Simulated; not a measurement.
# C2Li2Co4Ho2Pb2, PBE: a self-consistent calculation at fixed positions

Program: an electronic-structure code (development build), plane waves with its own PAW datasets. The cell is a stack of two films. It was generated, and needn't be a real material.

## Input

Lengths are in Å, energies in eV and positions fractional. Keys for the starting density, mixing and convergence are left out.

```yaml
crystal:
  lattice:
    - [4.084643, 0.061556, 0.005719]
    - [-2.099153, -3.763922, -0.057237]
    - [0.016544, 0.170378, 12.022227]
  atoms:
    - { symbol: C, position: [0.220584, 0.840541, 0.163848] }
    - { symbol: C, position: [0.116714, 0.605163, 0.095424] }
    - { symbol: Li, position: [0.536728, 0.455108, 0.196028] }
    - { symbol: Li, position: [0.830921, 0.019439, 0.05559] }
    - { symbol: Co, position: [0.85416, 0.850784, 0.297227] }
    - { symbol: Co, position: [0.508631, 0.181836, 0.669475] }
    - { symbol: Co, position: [0.187769, 0.521949, 0.488829] }
    - { symbol: Co, position: [0.85283, 0.83605, 0.856875] }
    - { symbol: Ho, position: [0.506984, 0.190331, 0.399241] }
    - { symbol: Ho, position: [0.172573, 0.507892, 0.759893] }
    - { symbol: Pb, position: [0.866711, 0.849778, 0.583179] }
    - { symbol: Pb, position: [0.524638, 0.179824, 0.949636] }
kpoints:
  mp_grid: { grid: [5, 5, 2], shift: [0.5, 0.0, 0.5] }
magnetization:
  spin_polarized: false
scf:
  occupations: { method: fermi_dirac }
  lower_state_search: "off"
hamiltonian:
  pseudopotentials: { kind: paw }
  xc: pbe
basis:
  ecutwfc: 420
```

## Result

- Free energy: -67855.1974 eV per cell, -5654.5998 eV per atom (its zero depends on the PAW datasets)
- Energy extrapolated to zero smearing: -67854.4818 eV per cell
- Valence electrons: 152
- k-points at the start of the run: 25
- Spin: not polarised

Electrons near each atom are the smooth valence density's integral over a sphere (radii in Å: C 1.06, Li 1.40, Co 1.39, Ho 1.40, Pb 1.40). The spheres may overlap, only waves up to 11 Å⁻¹ are summed, and the values aren't ionic charges.

| Atom | Electrons |
|---|---|
| C 1 | 4.39 |
| C 2 | 4.35 |
| Li 3 | 3.44 |
| Li 4 | 3.39 |
| Co 5 | 16.55 |
| Co 6 | 16.77 |
| Co 7 | 16.69 |
| Co 8 | 16.73 |
| Ho 9 | 19.25 |
| Ho 10 | 19.30 |
| Pb 11 | 12.37 |
| Pb 12 | 12.24 |

Long-wave Fourier components of the smooth valence density, as its integral over the cell times exp(-iG·r), in electrons:

| h k l | d, Å | Re | Im |
|---|---|---|---|
| 0 0 1 | 12.018 | -24.3 | 20.4 |
| 0 0 2 | 6.009 | -7.17 | 20.1 |
| 0 0 3 | 4.006 | 1.95 | -6.03 |
| 0 1 0 | 3.731 | 6.10 | 1.22 |
| 1 -1 0 | 3.628 | 1.75 | -11.9 |
| 0 1 -1 | 3.592 | 2.12 | 17.8 |
| 1 0 0 | 3.537 | -1.04 | 2.70 |
| 0 1 1 | 3.534 | 11.2 | -1.64 |
| 1 -1 1 | 3.489 | -3.09 | -7.47 |
| 1 -1 -1 | 3.458 | 12.5 | 7.20 |
| 1 0 -1 | 3.404 | -2.14 | 6.86 |
| 1 0 1 | 3.382 | 13.5 | 11.2 |
| 0 1 -2 | 3.211 | 0.70 | -16.9 |
| 0 1 2 | 3.130 | -3.56 | -4.32 |

This state isn't known to be the ground state.
